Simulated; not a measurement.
# RbScSe2, PBE: a self-consistent calculation at fixed positions

Program: an electronic-structure code (development build), plane waves with its own PAW datasets. The cell is a known structure type with other elements put in, then strained and with its atoms displaced. It was generated, and needn't be a real material.

## Input

Lengths are in Å, energies in eV and positions fractional. Keys for the starting density, mixing and convergence are left out.

```yaml
crystal:
  lattice:
    - [2.076037, 3.615939, -0.076791]
    - [-1.994908, 3.569099, -0.02807]
    - [-0.123115, -2.514388, 7.966586]
  atoms:
    - { symbol: Rb, position: [0.039766, 0.010184, 0.002058] }
    - { symbol: Sc, position: [0.474973, 0.474882, 0.49445] }
    - { symbol: Se, position: [0.235425, 0.234169, 0.695345] }
    - { symbol: Se, position: [0.809667, 0.746751, 0.306692] }
kpoints:
  mp_grid: { grid: [5, 5, 3], shift: [0.5, 0.5, 0.5] }
magnetization:
  spin_polarized: false
scf:
  occupations: { method: gaussian, width: 0.0259 }
  lower_state_search: "off"
hamiltonian:
  pseudopotentials: { kind: paw }
  xc: pbe
basis:
  ecutwfc: 420
```

## Result

- Free energy: -16347.4843 eV per cell, -4086.8711 eV per atom (its zero depends on the PAW datasets)
- Energy extrapolated to zero smearing: -16347.4843 eV per cell
- Valence electrons: 52
- k-points at the start of the run: 38
- Spin: not polarised

Electrons near each atom are the smooth valence density's integral over a sphere (radii in Å: Rb 1.40, Sc 1.40, Se 1.40). The spheres may overlap, only waves up to 11 Å⁻¹ are summed, and the values aren't ionic charges.

| Atom | Electrons |
|---|---|
| Rb 1 | 7.48 |
| Sc 2 | 9.35 |
| Se 3 | 15.04 |
| Se 4 | 15.10 |

Long-wave Fourier components of the smooth valence density, as its integral over the cell times exp(-iG·r), in electrons:

| h k l | d, Å | Re | Im |
|---|---|---|---|
| 0 0 1 | 7.927 | -12.4 | -0.36 |
| 0 0 2 | 3.964 | -6.49 | 0.63 |
| 1 1 -1 | 3.566 | -0.10 | -3.63 |
| 1 0 0 | 3.517 | 3.45 | -3.13 |
| 0 1 0 | 3.473 | -0.99 | -1.35 |
| 1 0 -1 | 3.457 | -11.8 | 2.93 |
| 1 1 0 | 3.410 | -11.5 | 2.53 |
| 0 1 -1 | 3.358 | -10.8 | -0.89 |
| 1 1 -2 | 3.114 | 30.8 | -1.08 |
| 0 1 1 | 3.029 | 30.7 | 1.96 |
| 1 0 1 | 3.017 | 28.3 | -2.61 |
| 1 0 -2 | 2.907 | 7.37 | -2.70 |
| 1 1 1 | 2.826 | 10.2 | -4.39 |
| 0 1 -2 | 2.815 | 10.7 | 0.25 |

This state isn't known to be the ground state.
